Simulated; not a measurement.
# I2Cd4As6, a composed functional: a self-consistent calculation at fixed positions

Program: an electronic-structure code (development build), plane waves with its own PAW datasets. The cell matches entry 1001837 of the Crystallography Open Database, at 1.008 times its volume per atom.

## Input

Lengths are in Å, energies in eV and positions fractional. Keys for the starting density, mixing and convergence are left out.

```yaml
crystal:
  lattice:
    - [4.228676, 4.809141, 0.0]
    - [4.228676, -4.809141, 0.0]
    - [1.47332, 0.0, -7.8348]
  atoms:
    - { symbol: I, position: [0.61712, 0.87028, 0.9659] }
    - { symbol: I, position: [0.87028, 0.61712, 0.4659] }
    - { symbol: Cd, position: [0.1451, 0.8549, 0.0] }
    - { symbol: Cd, position: [0.8549, 0.1451, 0.5] }
    - { symbol: Cd, position: [0.6339, 0.3475, 0.9193] }
    - { symbol: Cd, position: [0.3475, 0.6339, 0.4193] }
    - { symbol: As, position: [0.1682, 0.0724, 0.6824] }
    - { symbol: As, position: [0.0724, 0.1682, 0.1824] }
    - { symbol: As, position: [0.0323, 0.4513, 0.961] }
    - { symbol: As, position: [0.4513, 0.0323, 0.461] }
    - { symbol: As, position: [0.4162, 0.3224, 0.2427] }
    - { symbol: As, position: [0.3224, 0.4162, 0.7427] }
kpoints:
  mp_grid: { grid: [3, 3, 3], shift: [0.5, 0.5, 0.0] }
magnetization:
  spin_polarized: false
scf:
  occupations: { method: fermi_dirac }
  lower_state_search: "off"
hamiltonian:
  pseudopotentials: { kind: paw }
  xc:
    exchange: { pbe: { weight: 1.0, kappa: 0.958, mu: 0.1066 } }
    correlation: pbesol
basis:
  ecutwfc: 420
```

## Result

- Free energy: -76342.1032 eV per cell, -6361.8419 eV per atom (its zero depends on the PAW datasets)
- Energy extrapolated to zero smearing: -76342.1021 eV per cell
- Valence electrons: 204
- k-points at the start of the run: 10
- Spin: not polarised

Electrons near each atom are the smooth valence density's integral over a sphere (radii in Å: I 1.40, Cd 1.40, As 1.40). The spheres may overlap, only waves up to 11 Å⁻¹ are summed, and the values aren't ionic charges.

| Atom | Electrons |
|---|---|
| I 1 | 15.06 |
| I 2 | 15.06 |
| Cd 3 | 18.72 |
| Cd 4 | 18.72 |
| Cd 5 | 18.73 |
| Cd 6 | 18.73 |
| As 7 | 14.10 |
| As 8 | 14.10 |
| As 9 | 14.11 |
| As 10 | 14.11 |
| As 11 | 14.10 |
| As 12 | 14.10 |

Long-wave Fourier components of the smooth valence density, as its integral over the cell times exp(-iG·r), in electrons:

| h k l | d, Å | Re | Im |
|---|---|---|---|
| 0 1 0 | 6.289 | 0.39 | -23.8 |
| 1 0 0 | 6.289 | 0.39 | -23.8 |
| 0 1 1 | 5.278 | -2.03 | -1.01 |
| 1 0 1 | 5.278 | 2.03 | 1.01 |
| 1 -1 0 | 4.809 | 3.13 | 0.00 |
| 0 1 -1 | 4.600 | -8.01 | 2.34 |
| 1 0 -1 | 4.600 | 8.01 | -2.34 |
| 1 1 0 | 4.156 | 14.3 | -0.76 |
| 1 -1 1 | 4.099 | 5.93 | -17.1 |
| 1 -1 -1 | 4.099 | -5.93 | -17.1 |
| 0 0 2 | 3.917 | 51.8 | 27.9 |
| 0 1 2 | 3.556 | -3.13 | 8.15 |
| 1 0 2 | 3.556 | -3.13 | 8.15 |
| 1 1 2 | 3.157 | -8.91 | -4.35 |

This state isn't known to be the ground state.
